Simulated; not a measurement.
# Li4Br4O8, r2SCAN: a self-consistent calculation at fixed positions

Program: an electronic-structure code (development build), plane waves with its own PAW datasets. The cell is a known structure type with other elements put in, at an estimated volume. It was generated, and needn't be a real material.

## Input

Lengths are in Å, energies in eV and positions fractional. Keys for the starting density, mixing and convergence are left out.

```yaml
crystal:
  lattice:
    - [4.951015, 0.0, 0.0]
    - [0.0, 4.951015, 0.0]
    - [0.0, 0.0, 10.796763]
  atoms:
    - { symbol: Li, position: [0.25, 0.75, 0.25] }
    - { symbol: Li, position: [0.75, 0.25, 0.75] }
    - { symbol: Li, position: [0.75, 0.25, 0.25] }
    - { symbol: Li, position: [0.25, 0.75, 0.75] }
    - { symbol: Br, position: [0.75, 0.75, 0.0696] }
    - { symbol: Br, position: [0.75, 0.75, 0.5696] }
    - { symbol: Br, position: [0.25, 0.25, 0.4304] }
    - { symbol: Br, position: [0.25, 0.25, 0.9304] }
    - { symbol: O, position: [0.5565, 0.5565, 0.1575] }
    - { symbol: O, position: [0.9435, 0.5565, 0.6575] }
    - { symbol: O, position: [0.9435, 0.9435, 0.1575] }
    - { symbol: O, position: [0.5565, 0.9435, 0.6575] }
    - { symbol: O, position: [0.0565, 0.4435, 0.3425] }
    - { symbol: O, position: [0.4435, 0.4435, 0.8425] }
    - { symbol: O, position: [0.4435, 0.0565, 0.3425] }
    - { symbol: O, position: [0.0565, 0.0565, 0.8425] }
kpoints:
  mp_grid: { grid: [4, 4, 2], shift: [0.5, 0.5, 0.0] }
magnetization:
  spin_polarized: false
scf:
  occupations: { method: fermi_dirac, width: 0.0799 }
  lower_state_search: "off"
hamiltonian:
  pseudopotentials: { kind: paw }
  xc: r2scan
basis:
  ecutwfc: 500
```

## Result

- Free energy: -16530.3338 eV per cell, -1033.1459 eV per atom (its zero depends on the PAW datasets)
- Energy extrapolated to zero smearing: -16530.3338 eV per cell
- Valence electrons: 88
- k-points at the start of the run: 6
- Spin: not polarised

Electrons near each atom are the smooth valence density's integral over a sphere (radii in Å: Li 1.40, Br 1.40, O 0.95). The spheres may overlap, only waves up to 11 Å⁻¹ are summed, and the values aren't ionic charges.

| Atom | Electrons |
|---|---|
| Li 1 | 3.12 |
| Li 2 | 3.12 |
| Li 3 | 3.12 |
| Li 4 | 3.12 |
| Br 5 | 7.52 |
| Br 6 | 7.52 |
| Br 7 | 7.52 |
| Br 8 | 7.52 |
| O 9 | 5.80 |
| O 10 | 5.80 |
| O 11 | 5.80 |
| O 12 | 5.80 |
| O 13 | 5.80 |
| O 14 | 5.80 |
| O 15 | 5.80 |
| O 16 | 5.80 |

Long-wave Fourier components of the smooth valence density, as its integral over the cell times exp(-iG·r), in electrons:

| h k l | d, Å | Re | Im |
|---|---|---|---|
| 0 0 2 | 5.398 | -14.2 | 0.00 |
| 0 1 2 | 3.649 | 23.3 | 0.00 |
| 0 1 -2 | 3.649 | -23.3 | 0.00 |
| 1 0 2 | 3.649 | 23.3 | 0.00 |
| 1 0 -2 | 3.649 | -23.3 | 0.00 |
| 1 1 0 | 3.501 | -9.94 | 0.00 |
| 1 -1 0 | 3.501 | 9.94 | 0.00 |
| 1 1 1 | 3.330 | 18.0 | 0.00 |
| 1 1 -1 | 3.330 | 18.0 | 0.00 |
| 1 -1 1 | 3.330 | 18.0 | 0.00 |
| 1 -1 -1 | 3.330 | 18.0 | 0.00 |
| 1 1 2 | 2.937 | -12.4 | 0.00 |
| 1 1 -2 | 2.937 | -12.4 | 0.00 |
| 1 -1 2 | 2.937 | 12.4 | 0.00 |

This state isn't known to be the ground state.
